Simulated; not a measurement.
# Ca4C6Li2H2, PBE: a self-consistent calculation at fixed positions

Program: an electronic-structure code (development build), plane waves with its own PAW datasets. The cell is strained, with displaced atoms. It was generated, and needn't be a real material.

## Input

Lengths are in Å, energies in eV and positions fractional. Keys for the starting density, mixing and convergence are left out.

```yaml
crystal:
  lattice:
    - [6.772693, 0.11148, 0.086488]
    - [0.11148, 6.934119, -0.220804]
    - [0.047553, -0.121404, 3.656662]
  atoms:
    - { symbol: Ca, position: [0.183528, 0.67547, 0.503327] }
    - { symbol: Ca, position: [0.314051, 0.177449, 0.503329] }
    - { symbol: Ca, position: [0.822986, 0.308522, 0.498489] }
    - { symbol: Ca, position: [0.688143, 0.808297, 0.488701] }
    - { symbol: C, position: [0.641666, 0.126737, 0.007554] }
    - { symbol: C, position: [0.86776, 0.643466, 0.9828] }
    - { symbol: C, position: [0.351667, 0.870382, 0.978202] }
    - { symbol: C, position: [0.145189, 0.358907, 0.001932] }
    - { symbol: C, position: [0.007813, 0.495077, 0.986597] }
    - { symbol: C, position: [0.497132, 0.017823, 0.998124] }
    - { symbol: Li, position: [0.982979, 0.001648, 0.008671] }
    - { symbol: Li, position: [0.491856, 0.512142, 0.004459] }
    - { symbol: H, position: [0.010437, 0.99099, 0.472098] }
    - { symbol: H, position: [0.502707, 0.500088, 0.509649] }
kpoints:
  mp_grid: { grid: [3, 3, 5], shift: [0.5, 0.0, 0.5] }
magnetization:
  spin_polarized: false
scf:
  occupations: { method: gaussian, width: 0.028 }
  lower_state_search: "off"
hamiltonian:
  pseudopotentials: { kind: paw }
  xc: pbe
basis:
  ecutwfc: 420
```

## Result

- Free energy: -9216.8416 eV per cell, -658.3458 eV per atom (its zero depends on the PAW datasets)
- Energy extrapolated to zero smearing: -9216.8416 eV per cell
- Valence electrons: 72
- k-points at the start of the run: 23
- Spin: not polarised

Electrons near each atom are the smooth valence density's integral over a sphere (radii in Å: Ca 1.40, C 1.06, Li 1.40, H 0.66). The spheres may overlap, only waves up to 11 Å⁻¹ are summed, and the values aren't ionic charges.

| Atom | Electrons |
|---|---|
| Ca 1 | 8.60 |
| Ca 2 | 8.65 |
| Ca 3 | 8.57 |
| Ca 4 | 8.60 |
| C 5 | 4.32 |
| C 6 | 4.06 |
| C 7 | 3.92 |
| C 8 | 4.21 |
| C 9 | 4.66 |
| C 10 | 4.68 |
| Li 11 | 2.91 |
| Li 12 | 2.84 |
| H 13 | 0.67 |
| H 14 | 0.67 |

Long-wave Fourier components of the smooth valence density, as its integral over the cell times exp(-iG·r), in electrons:

| h k l | d, Å | Re | Im |
|---|---|---|---|
| 0 1 0 | 6.920 | 0.42 | -0.19 |
| 1 0 0 | 6.768 | 0.88 | -0.58 |
| 1 1 0 | 4.923 | -10.9 | 0.53 |
| 1 -1 0 | 4.759 | -9.79 | 0.64 |
| 0 0 1 | 3.650 | -6.54 | 0.29 |
| 0 2 0 | 3.460 | -7.77 | -2.29 |
| 2 0 0 | 3.384 | -8.51 | 0.80 |
| 0 1 -1 | 3.320 | 0.72 | 0.33 |
| 1 0 1 | 3.250 | 0.54 | 0.01 |
| 1 0 -1 | 3.176 | -1.13 | -0.20 |
| 0 1 1 | 3.144 | 0.17 | -0.78 |
| 1 2 0 | 3.124 | -8.47 | -0.35 |
| 2 1 0 | 3.081 | 7.56 | 0.62 |
| 1 -2 0 | 3.039 | 6.83 | -2.55 |

This state isn't known to be the ground state.
